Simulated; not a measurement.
# Os2O6Cs2, PBEsol +U: a self-consistent calculation at fixed positions

Program: an electronic-structure code (development build), plane waves with its own PAW datasets. The cell is a known structure type with other elements put in, at an estimated volume. It was generated, and needn't be a real material.

## Input

Lengths are in Å, energies in eV and positions fractional. Keys for the starting density, mixing and convergence are left out.

```yaml
crystal:
  lattice:
    - [3.91699246, 0.0, 0.0]
    - [0.0, 3.91699246, 0.0]
    - [0.0, 0.0, 7.83398492]
  atoms:
    - { symbol: Os, position: [0.0, 0.0, 0.0], spin: 0.18 }
    - { symbol: Os, position: [0.0, 0.0, 0.5], spin: 0.18 }
    - { symbol: O, position: [0.5, 0.0, 0.0], spin: 0.6 }
    - { symbol: O, position: [0.5, 0.0, 0.5], spin: 0.6 }
    - { symbol: O, position: [0.0, 0.5, 0.0], spin: 0.6 }
    - { symbol: O, position: [0.0, 0.5, 0.5], spin: 0.6 }
    - { symbol: O, position: [0.0, 0.0, 0.25], spin: 0.6 }
    - { symbol: O, position: [0.0, 0.0, 0.75], spin: 0.6 }
    - { symbol: Cs, position: [0.5, 0.5, 0.25], spin: 0.6 }
    - { symbol: Cs, position: [0.5, 0.5, 0.75], spin: 0.6 }
kpoints:
  mp_grid: { grid: [5, 5, 3], shift: [0.0, 0.0, 0.5] }
magnetization:
  spin_polarized: true
scf:
  occupations: { method: fermi_dirac }
hamiltonian:
  pseudopotentials: { kind: paw }
  xc: pbesol
  hubbard:
    projectors: all-electron-ortho-atomic
    sites: [{ species: Os, l: d, u_eff: 1.57 }]
basis:
  ecutwfc: 420
```

## Result

- Free energy: -37030.6046 eV per cell, -3703.0605 eV per atom (its zero depends on the PAW datasets)
- Valence electrons: 86
- Spin: collinear
- Total spin moment of the cell: about 0.8 μB

Electrons near each atom are the smooth valence density's integral over a sphere (radii in Å: Os 1.40, O 0.95, Cs 1.40). The spheres may overlap, only waves up to 11 Å⁻¹ are summed, and the values aren't ionic charges. The spin moments are the program's own, from other spheres that don't overlap.

| Atom | Electrons | Spin moment, μB |
|---|---|---|
| Os 1 | 15.56 | 0.16 |
| Os 2 | 15.56 | 0.16 |
| O 3 | 5.74 | 0.05 |
| O 4 | 5.74 | 0.05 |
| O 5 | 5.74 | 0.05 |
| O 6 | 5.74 | 0.05 |
| O 7 | 5.74 | 0.03 |
| O 8 | 5.74 | 0.03 |
| Cs 9 | 6.90 | 0.00 |
| Cs 10 | 6.90 | 0.00 |

Long-wave Fourier components of the smooth valence density, as its integral over the cell times exp(-iG·r), in electrons:

| h k l | d, Å | Re | Im |
|---|---|---|---|
| 0 0 2 | 3.917 | 22.7 | 0.00 |
| 0 1 0 | 3.917 | 22.7 | 0.00 |
| 1 0 0 | 3.917 | 22.7 | 0.00 |
| 0 1 2 | 2.770 | 12.9 | 0.00 |
| 0 1 -2 | 2.770 | 12.9 | 0.00 |
| 1 0 2 | 2.770 | 12.9 | 0.00 |
| 1 0 -2 | 2.770 | 12.9 | 0.00 |
| 1 1 0 | 2.770 | 12.9 | 0.00 |
| 1 -1 0 | 2.770 | 12.9 | 0.00 |
| 1 1 2 | 2.261 | -10.9 | 0.00 |
| 1 1 -2 | 2.261 | -10.9 | 0.00 |
| 1 -1 2 | 2.261 | -10.9 | 0.00 |
| 1 -1 -2 | 2.261 | -10.9 | 0.00 |
| 0 0 4 | 1.958 | 28.2 | 0.00 |

This state isn't known to be the ground state.
